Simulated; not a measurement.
# Ag3Ca3P3, r2SCAN with spin-orbit coupling: a self-consistent calculation at fixed positions

Program: an electronic-structure code (development build), plane waves with its own PAW datasets. The cell is a known structure type with other elements put in, at an estimated volume. It was generated, and needn't be a real material.

## Input

Lengths are in Å, energies in eV and positions fractional. Keys for the starting density, mixing and convergence are left out.

```yaml
crystal:
  lattice:
    - [7.137393, 0.0, 0.0]
    - [-3.568696, 6.181166, 0.0]
    - [0.0, 0.0, 4.23052]
  atoms:
    - { symbol: Ag, position: [0.2492, 0.0, 0.0] }
    - { symbol: Ag, position: [0.7508, 0.7508, 0.0] }
    - { symbol: Ag, position: [0.0, 0.2492, 0.0] }
    - { symbol: Ca, position: [0.5854, 0.0, 0.5] }
    - { symbol: Ca, position: [0.4146, 0.4146, 0.5] }
    - { symbol: Ca, position: [0.0, 0.5854, 0.5] }
    - { symbol: P, position: [0.3333, 0.6667, 0.0] }
    - { symbol: P, position: [0.6667, 0.3333, 0.0] }
    - { symbol: P, position: [0.0, 0.0, 0.5] }
kpoints:
  mp_grid: { grid: [3, 3, 4], shift: [0.0, 0.0, 0.5] }
magnetization:
  noncollinear: true
  spin_orbit: true
scf:
  occupations: { method: fermi_dirac }
hamiltonian:
  pseudopotentials: { kind: paw_fr }
  xc: r2scan
basis:
  ecutwfc: 500
```

## Result

- Free energy: -30536.6758 eV per cell, -3392.9640 eV per atom (its zero depends on the PAW datasets)
- Energy extrapolated to zero smearing: -30536.6756 eV per cell
- Valence electrons: 102
- k-points at the start of the run: 8
- Spin: spinor wavefunctions, with every site's spin moment under 0.01 μB

Electrons near each atom are the smooth valence density's integral over a sphere (radii in Å: Ag 1.40, Ca 1.40, P 1.39). The spheres may overlap, only waves up to 11 Å⁻¹ are summed, and the values aren't ionic charges.

| Atom | Electrons |
|---|---|
| Ag 1 | 18.08 |
| Ag 2 | 18.08 |
| Ag 3 | 18.08 |
| Ca 4 | 8.44 |
| Ca 5 | 8.44 |
| Ca 6 | 8.44 |
| P 7 | 4.50 |
| P 8 | 4.50 |
| P 9 | 4.46 |

Long-wave Fourier components of the smooth valence density, as its integral over the cell times exp(-iG·r), in electrons:

| h k l | d, Å | Re | Im |
|---|---|---|---|
| 0 1 0 | 6.181 | 11.2 | 0.00 |
| 1 0 0 | 6.181 | 11.2 | 0.00 |
| 1 -1 0 | 6.181 | 11.2 | 0.00 |
| 0 0 1 | 4.231 | 27.8 | 0.00 |
| 1 1 0 | 3.569 | -14.3 | -15.9 |
| 1 -2 0 | 3.569 | -14.3 | -15.9 |
| 2 -1 0 | 3.569 | -14.3 | 15.9 |
| 0 1 1 | 3.491 | 13.7 | 0.00 |
| 0 1 -1 | 3.491 | 13.7 | 0.00 |
| 1 0 1 | 3.491 | 13.7 | 0.00 |
| 1 0 -1 | 3.491 | 13.7 | 0.00 |
| 1 -1 1 | 3.491 | 13.7 | 0.00 |
| 1 -1 -1 | 3.491 | 13.7 | 0.00 |
| 0 2 0 | 3.091 | -1.83 | 0.00 |

This state isn't known to be the ground state.
